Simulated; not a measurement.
# Lu2Sr2Cu2S6H, a composed functional: a self-consistent calculation at fixed positions

Program: an electronic-structure code (development build), plane waves with its own PAW datasets. The cell is a crystal's, with a point defect. It was generated, and needn't be a real material.

## Input

Lengths are in Å, energies in eV and positions fractional. Keys for the starting density, mixing and convergence are left out.

```yaml
crystal:
  lattice:
    - [3.676218, 0.076092, -0.032204]
    - [1.712129, -6.265934, -0.115614]
    - [0.082512, -0.153999, -10.21877]
  atoms:
    - { symbol: Lu, position: [0.996589, 0.995019, 0.001033] }
    - { symbol: Lu, position: [0.999575, 0.008136, 0.49863] }
    - { symbol: Sr, position: [0.745283, 0.507063, 0.752107] }
    - { symbol: Sr, position: [0.252351, 0.498127, 0.248902] }
    - { symbol: Cu, position: [0.47976, 0.057977, 0.747672] }
    - { symbol: Cu, position: [0.519778, 0.943254, 0.247826] }
    - { symbol: S, position: [0.363912, 0.270777, 0.941364] }
    - { symbol: S, position: [0.631726, 0.73448, 0.43393] }
    - { symbol: S, position: [0.638567, 0.723727, 0.060128] }
    - { symbol: S, position: [0.36838, 0.275175, 0.560343] }
    - { symbol: S, position: [0.078747, 0.842191, 0.748193] }
    - { symbol: S, position: [0.927514, 0.145559, 0.254078] }
    - { symbol: H, position: [0.456629, 0.507009, 0.51143] }
kpoints:
  mp_grid: { grid: [5, 3, 2], shift: [0.0, 0.5, 0.5] }
magnetization:
  spin_polarized: false
scf:
  occupations: { method: fermi_dirac }
  lower_state_search: "off"
hamiltonian:
  pseudopotentials: { kind: paw }
  xc: { exchange: r2scan, correlation: pbe }
total_charge: 1
basis:
  ecutwfc: 500
```

## Result

- Free energy: -55337.8511 eV per cell, -4256.7578 eV per atom (its zero depends on the PAW datasets)
- Energy extrapolated to zero smearing: -55337.8509 eV per cell
- Valence electrons: 144
- k-points at the start of the run: 15
- Spin: not polarised

Electrons near each atom are the smooth valence density's integral over a sphere (radii in Å: Lu 1.40, Sr 1.40, Cu 1.40, S 1.32, H 0.66). The spheres may overlap, only waves up to 11 Å⁻¹ are summed, and the values aren't ionic charges.

| Atom | Electrons |
|---|---|
| Lu 1 | 22.96 |
| Lu 2 | 22.97 |
| Sr 3 | 8.03 |
| Sr 4 | 8.01 |
| Cu 5 | 18.81 |
| Cu 6 | 18.95 |
| S 7 | 5.49 |
| S 8 | 5.53 |
| S 9 | 5.52 |
| S 10 | 5.57 |
| S 11 | 5.58 |
| S 12 | 5.63 |
| H 13 | 0.55 |

Long-wave Fourier components of the smooth valence density, as its integral over the cell times exp(-iG·r), in electrons:

| h k l | d, Å | Re | Im |
|---|---|---|---|
| 0 0 1 | 10.214 | -0.73 | -0.54 |
| 0 1 0 | 6.298 | 64.2 | 0.00 |
| 0 1 1 | 5.437 | 11.4 | 1.18 |
| 0 1 -1 | 5.287 | -10.7 | 2.66 |
| 0 0 2 | 5.107 | -1.12 | -0.57 |
| 0 1 2 | 4.029 | 14.9 | -1.28 |
| 0 1 -2 | 3.907 | 14.2 | -0.38 |
| 1 0 0 | 3.566 | 2.70 | 0.18 |
| 1 1 0 | 3.488 | 4.77 | 0.47 |
| 0 0 3 | 3.405 | 0.03 | -0.91 |
| 1 0 1 | 3.376 | 0.43 | 0.24 |
| 1 0 -1 | 3.358 | 0.63 | 0.98 |
| 1 1 1 | 3.327 | -4.15 | 1.20 |
| 1 1 -1 | 3.276 | 2.41 | 1.65 |

This state isn't known to be the ground state.
